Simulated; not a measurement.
# Fe10Ge6, a composed functional: a self-consistent calculation at fixed positions

Program: an electronic-structure code (development build), plane waves with its own PAW datasets. The cell is a known structure type with other elements put in, then strained and with its atoms displaced. It was generated, and needn't be a real material.

## Input

Lengths are in Å, energies in eV and positions fractional. Keys for the starting density, mixing and convergence are left out.

```yaml
crystal:
  lattice:
    - [6.803478, 0.130101, -0.104741]
    - [-3.289068, 5.941783, -0.147415]
    - [-0.073064, -0.160923, 4.794422]
  atoms:
    - { symbol: Fe, position: [0.323742, 0.656064, 0.000891] }
    - { symbol: Fe, position: [0.676383, 0.3341, 0.493834] }
    - { symbol: Fe, position: [0.667582, 0.325446, 0.011841] }
    - { symbol: Fe, position: [0.337207, 0.660452, 0.493565] }
    - { symbol: Fe, position: [0.234573, 0.996939, 0.25154] }
    - { symbol: Fe, position: [0.240407, 0.241904, 0.763584] }
    - { symbol: Fe, position: [0.992527, 0.232192, 0.254236] }
    - { symbol: Fe, position: [0.770222, 0.008903, 0.743588] }
    - { symbol: Fe, position: [0.773037, 0.771959, 0.252184] }
    - { symbol: Fe, position: [0.003545, 0.777128, 0.75819] }
    - { symbol: Ge, position: [0.59461, 0.998766, 0.241132] }
    - { symbol: Ge, position: [0.600354, 0.601703, 0.746703] }
    - { symbol: Ge, position: [0.00056, 0.60042, 0.24156] }
    - { symbol: Ge, position: [0.407952, 0.001458, 0.752184] }
    - { symbol: Ge, position: [0.409685, 0.406132, 0.264002] }
    - { symbol: Ge, position: [0.99711, 0.397123, 0.740745] }
kpoints:
  mp_grid: { grid: [3, 3, 4], shift: [0.0, 0.0, 0.0] }
magnetization:
  spin_polarized: false
scf:
  occupations: { method: tetrahedron }
  lower_state_search: "off"
hamiltonian:
  pseudopotentials: { kind: paw }
  xc: { exchange: r2scan, correlation: pbesol }
basis:
  ecutwfc: 500
```

## Result

- Free energy: -70738.8342 eV per cell, -4421.1771 eV per atom (its zero depends on the PAW datasets)
- Valence electrons: 244
- k-points at the start of the run: 19
- Spin: not polarised

Electrons near each atom are the smooth valence density's integral over a sphere (radii in Å: Fe 1.40, Ge 1.40). The spheres may overlap, only waves up to 11 Å⁻¹ are summed, and the values aren't ionic charges.

| Atom | Electrons |
|---|---|
| Fe 1 | 16.33 |
| Fe 2 | 16.40 |
| Fe 3 | 16.38 |
| Fe 4 | 16.38 |
| Fe 5 | 15.79 |
| Fe 6 | 15.80 |
| Fe 7 | 15.78 |
| Fe 8 | 15.82 |
| Fe 9 | 15.82 |
| Fe 10 | 15.73 |
| Ge 11 | 13.66 |
| Ge 12 | 13.59 |
| Ge 13 | 13.64 |
| Ge 14 | 13.59 |
| Ge 15 | 13.67 |
| Ge 16 | 13.66 |

Long-wave Fourier components of the smooth valence density, as its integral over the cell times exp(-iG·r), in electrons:

| h k l | d, Å | Re | Im |
|---|---|---|---|
| 1 0 0 | 6.008 | -8.89 | 1.42 |
| 0 1 0 | 5.994 | -9.39 | -1.58 |
| 1 -1 0 | 5.823 | -11.1 | 1.50 |
| 0 0 1 | 4.785 | 0.11 | -2.24 |
| 0 1 -1 | 3.866 | 0.63 | -0.63 |
| 1 0 -1 | 3.854 | -0.28 | -2.54 |
| 1 -1 1 | 3.710 | -3.36 | -0.19 |
| 1 -1 -1 | 3.684 | 0.48 | -4.05 |
| 1 0 1 | 3.641 | 2.08 | -1.41 |
| 0 1 1 | 3.625 | 2.43 | 1.34 |
| 1 1 0 | 3.501 | 6.61 | 2.89 |
| 2 -1 0 | 3.399 | 3.18 | -1.93 |
| 1 -2 0 | 3.391 | 0.81 | -5.92 |
| 2 0 0 | 3.004 | -13.0 | 3.24 |

This state isn't known to be the ground state.
